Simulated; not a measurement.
# P4Se4, r2SCAN: a self-consistent calculation at fixed positions

Program: an electronic-structure code (development build), plane waves with its own PAW datasets. The cell is a known structure type with other elements put in, then strained and with its atoms displaced. It was generated, and needn't be a real material.

## Input

Lengths are in Å, energies in eV and positions fractional. Keys for the starting density, mixing and convergence are left out.

```yaml
crystal:
  lattice:
    - [6.697756, 0.023887, -0.019065]
    - [0.021959, 6.066691, 0.081472]
    - [-0.009926, 0.046144, 3.566785]
  atoms:
    - { symbol: P, position: [0.194709, 0.976704, 0.19267] }
    - { symbol: P, position: [0.856172, 0.988839, 0.743094] }
    - { symbol: P, position: [0.674616, 0.481559, 0.711042] }
    - { symbol: P, position: [0.300098, 0.498978, 0.282761] }
    - { symbol: Se, position: [0.647234, 0.180754, 0.197226] }
    - { symbol: Se, position: [0.372902, 0.821166, 0.74696] }
    - { symbol: Se, position: [0.113614, 0.31411, 0.807145] }
    - { symbol: Se, position: [0.877314, 0.697703, 0.217551] }
kpoints:
  mp_grid: { grid: [3, 3, 5], shift: [0.5, 0.5, 0.5] }
magnetization:
  spin_polarized: false
scf:
  occupations: { method: fermi_dirac }
  lower_state_search: "off"
hamiltonian:
  pseudopotentials: { kind: paw }
  xc: r2scan
basis:
  ecutwfc: 500
```

## Result

- Free energy: -24944.0162 eV per cell, -3118.0020 eV per atom (its zero depends on the PAW datasets)
- Energy extrapolated to zero smearing: -24943.9728 eV per cell
- Valence electrons: 84
- k-points at the start of the run: 23
- Spin: not polarised

Electrons near each atom are the smooth valence density's integral over a sphere (radii in Å: P 1.39, Se 1.40). The spheres may overlap, only waves up to 11 Å⁻¹ are summed, and the values aren't ionic charges.

| Atom | Electrons |
|---|---|
| P 1 | 4.59 |
| P 2 | 4.47 |
| P 3 | 4.30 |
| P 4 | 4.33 |
| Se 5 | 15.04 |
| Se 6 | 15.17 |
| Se 7 | 15.09 |
| Se 8 | 15.09 |

Long-wave Fourier components of the smooth valence density, as the integral over the cell of the density times exp(-iG·r), in electrons:

| h k l | d, Å | Re | Im |
|---|---|---|---|
| 1 0 0 | 6.697 | 3.29 | 0.97 |
| 0 1 0 | 6.065 | 1.96 | 0.66 |
| 1 1 0 | 4.512 | -6.98 | -0.32 |
| 1 -1 0 | 4.479 | -10.9 | 1.36 |
| 0 0 1 | 3.566 | 9.97 | 0.28 |
| 2 0 0 | 3.349 | -6.49 | 0.79 |
| 1 0 -1 | 3.155 | -21.4 | 2.43 |
| 1 0 1 | 3.140 | 27.5 | 0.25 |
| 0 1 1 | 3.110 | 1.17 | -4.79 |
| 0 1 -1 | 3.039 | -0.10 | -4.69 |
| 0 2 0 | 3.033 | -23.2 | 2.49 |
| 2 1 0 | 2.941 | -40.3 | 3.06 |
| 2 -1 0 | 2.923 | 37.2 | 0.64 |
| 1 -1 -1 | 2.822 | 22.4 | 1.15 |

This state isn't known to be the ground state.
